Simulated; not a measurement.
# Li3O3ZnFeSb, a composed functional: a self-consistent calculation at fixed positions

Program: an electronic-structure code (development build), plane waves with its own PAW datasets. The cell is a stack of two films. It was generated, and needn't be a real material.

## Input

Lengths are in Å, energies in eV and positions fractional. Keys for the starting density, mixing and convergence are left out.

```yaml
crystal:
  lattice:
    - [4.721334, 0.085843, -0.02735]
    - [0.512787, 3.372931, -0.029829]
    - [-0.043905, -0.058681, 7.502006]
  atoms:
    - { symbol: Li, position: [0.556682, 0.752482, 0.054784] }
    - { symbol: Li, position: [0.005838, 0.016033, 0.22357] }
    - { symbol: Li, position: [0.45741, 0.309142, 0.40621] }
    - { symbol: O, position: [0.921137, 0.599855, 0.106313] }
    - { symbol: O, position: [0.386362, 0.844057, 0.281122] }
    - { symbol: O, position: [0.815057, 0.155013, 0.442105] }
    - { symbol: Zn, position: [0.909723, 0.844859, 0.82735] }
    - { symbol: Fe, position: [0.418682, 0.334182, 0.826664] }
    - { symbol: Sb, position: [0.928063, 0.328109, 0.647938] }
kpoints:
  mp_grid: { grid: [4, 5, 3], shift: [0.0, 0.5, 0.5] }
magnetization:
  spin_polarized: true
scf:
  occupations: { method: gaussian, width: 0.0212 }
hamiltonian:
  pseudopotentials: { kind: paw }
  xc: { exchange: r2scan, correlation: pbe }
basis:
  ecutwfc: 500
```

## Result

- Free energy: -16625.1442 eV per cell, -1847.2382 eV per atom (its zero depends on the PAW datasets)
- Energy extrapolated to zero smearing: -16625.1441 eV per cell
- Valence electrons: 70
- k-points at the start of the run: 31
- Spin: collinear
- Total spin moment of the cell: about 2.0 μB

Electrons near each atom are the smooth valence density's integral over a sphere (radii in Å: Li 1.40, O 0.95, Zn 1.40, Fe 1.40, Sb 1.40). The spheres may overlap, only waves up to 11 Å⁻¹ are summed, and the values aren't ionic charges. The spin moments are the program's own, from other spheres that don't overlap.

| Atom | Electrons | Spin moment, μB |
|---|---|---|
| Li 1 | 3.93 | 0.00 |
| Li 2 | 4.16 | -0.01 |
| Li 3 | 3.99 | 0.00 |
| O 4 | 5.58 | -0.03 |
| O 5 | 5.50 | -0.68 |
| O 6 | 5.88 | -0.03 |
| Zn 7 | 12.04 | -0.01 |
| Fe 8 | 15.19 | 2.90 |
| Sb 9 | 14.16 | -0.01 |

Long-wave Fourier components of the smooth valence density, as its integral over the cell times exp(-iG·r), in electrons:

| h k l | d, Å | Re | Im |
|---|---|---|---|
| 0 0 1 | 7.501 | 2.88 | 17.5 |
| 1 0 0 | 4.655 | 7.89 | 8.03 |
| 1 0 -1 | 3.971 | -1.56 | -8.78 |
| 1 0 1 | 3.939 | -7.41 | 0.86 |
| 0 0 2 | 3.751 | -15.1 | 8.44 |
| 0 1 0 | 3.363 | -2.84 | -8.73 |
| 0 1 -1 | 3.087 | -15.4 | 18.5 |
| 0 1 1 | 3.051 | 9.53 | 4.68 |
| 1 1 0 | 2.973 | 1.95 | 7.73 |
| 1 0 -2 | 2.933 | -4.75 | 21.1 |
| 1 0 2 | 2.908 | 6.52 | -8.64 |
| 1 1 -1 | 2.783 | 5.97 | 12.0 |
| 1 1 1 | 2.746 | -20.8 | 9.96 |
| 1 -1 0 | 2.531 | 5.34 | -2.55 |

This state isn't known to be the ground state.
